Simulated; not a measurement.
# K2Mn3O4Br2, revPBE: a self-consistent calculation at fixed positions

Program: an electronic-structure code (development build), plane waves with its own PAW datasets. The cell is a known structure type with other elements put in, at an estimated volume. It was generated, and needn't be a real material.

## Input

Lengths are in Å, energies in eV and positions fractional. Keys for the starting density, mixing and convergence are left out.

```yaml
crystal:
  lattice:
    - [0.0, 5.65066702, 0.0]
    - [5.65066702, 0.0, 0.0]
    - [2.82533351, 2.82533351, -6.84895002]
  atoms:
    - { symbol: K, position: [0.369, 0.369, 0.262] }
    - { symbol: K, position: [0.631, 0.631, 0.738] }
    - { symbol: Mn, position: [0.5, 0.0, 0.0] }
    - { symbol: Mn, position: [0.0, 0.5, 0.0] }
    - { symbol: Mn, position: [0.0, 0.0, 0.0] }
    - { symbol: O, position: [0.25, 0.25, 0.0] }
    - { symbol: O, position: [0.25, 0.75, 0.0] }
    - { symbol: O, position: [0.75, 0.75, 0.0] }
    - { symbol: O, position: [0.75, 0.25, 0.0] }
    - { symbol: Br, position: [0.75, 0.25, 0.5] }
    - { symbol: Br, position: [0.25, 0.75, 0.5] }
kpoints:
  mp_grid: { grid: [4, 4, 3], shift: [0.5, 0.5, 0.0] }
magnetization:
  spin_polarized: false
scf:
  occupations: { method: fermi_dirac }
  lower_state_search: "off"
hamiltonian:
  pseudopotentials: { kind: paw }
  xc: revpbe
basis:
  ecutwfc: 420
```

## Result

- Free energy: -22638.6734 eV per cell, -2058.0612 eV per atom (its zero depends on the PAW datasets)
- Energy extrapolated to zero smearing: -22638.3216 eV per cell
- Valence electrons: 101
- k-points at the start of the run: 16
- Spin: not polarised

Electrons near each atom are the smooth valence density's integral over a sphere (radii in Å: K 1.40, Mn 1.40, O 0.95, Br 1.40). The spheres may overlap, only waves up to 11 Å⁻¹ are summed, and the values aren't ionic charges.

| Atom | Electrons |
|---|---|
| K 1 | 7.90 |
| K 2 | 7.90 |
| Mn 3 | 14.61 |
| Mn 4 | 14.61 |
| Mn 5 | 14.69 |
| O 6 | 5.63 |
| O 7 | 5.63 |
| O 8 | 5.63 |
| O 9 | 5.63 |
| Br 10 | 6.05 |
| Br 11 | 6.05 |

Long-wave Fourier components of the smooth valence density, as its integral over the cell times exp(-iG·r), in electrons:

| h k l | d, Å | Re | Im |
|---|---|---|---|
| 0 0 1 | 6.849 | 50.5 | 0.00 |
| 0 1 0 | 5.224 | 3.19 | 0.00 |
| 0 1 1 | 5.224 | 3.19 | 0.00 |
| 1 0 0 | 5.224 | 3.19 | 0.00 |
| 1 0 1 | 5.224 | 3.19 | 0.00 |
| 1 1 1 | 3.996 | -7.95 | 0.00 |
| 1 -1 0 | 3.996 | -7.95 | 0.00 |
| 0 1 2 | 3.551 | 20.3 | 0.00 |
| 0 1 -1 | 3.551 | 20.3 | 0.00 |
| 1 0 2 | 3.551 | 20.3 | 0.00 |
| 1 0 -1 | 3.551 | 20.3 | 0.00 |
| 1 1 0 | 3.451 | -4.63 | 0.00 |
| 1 1 2 | 3.451 | -4.63 | 0.00 |
| 1 -1 1 | 3.451 | -4.63 | 0.00 |

This state isn't known to be the ground state.
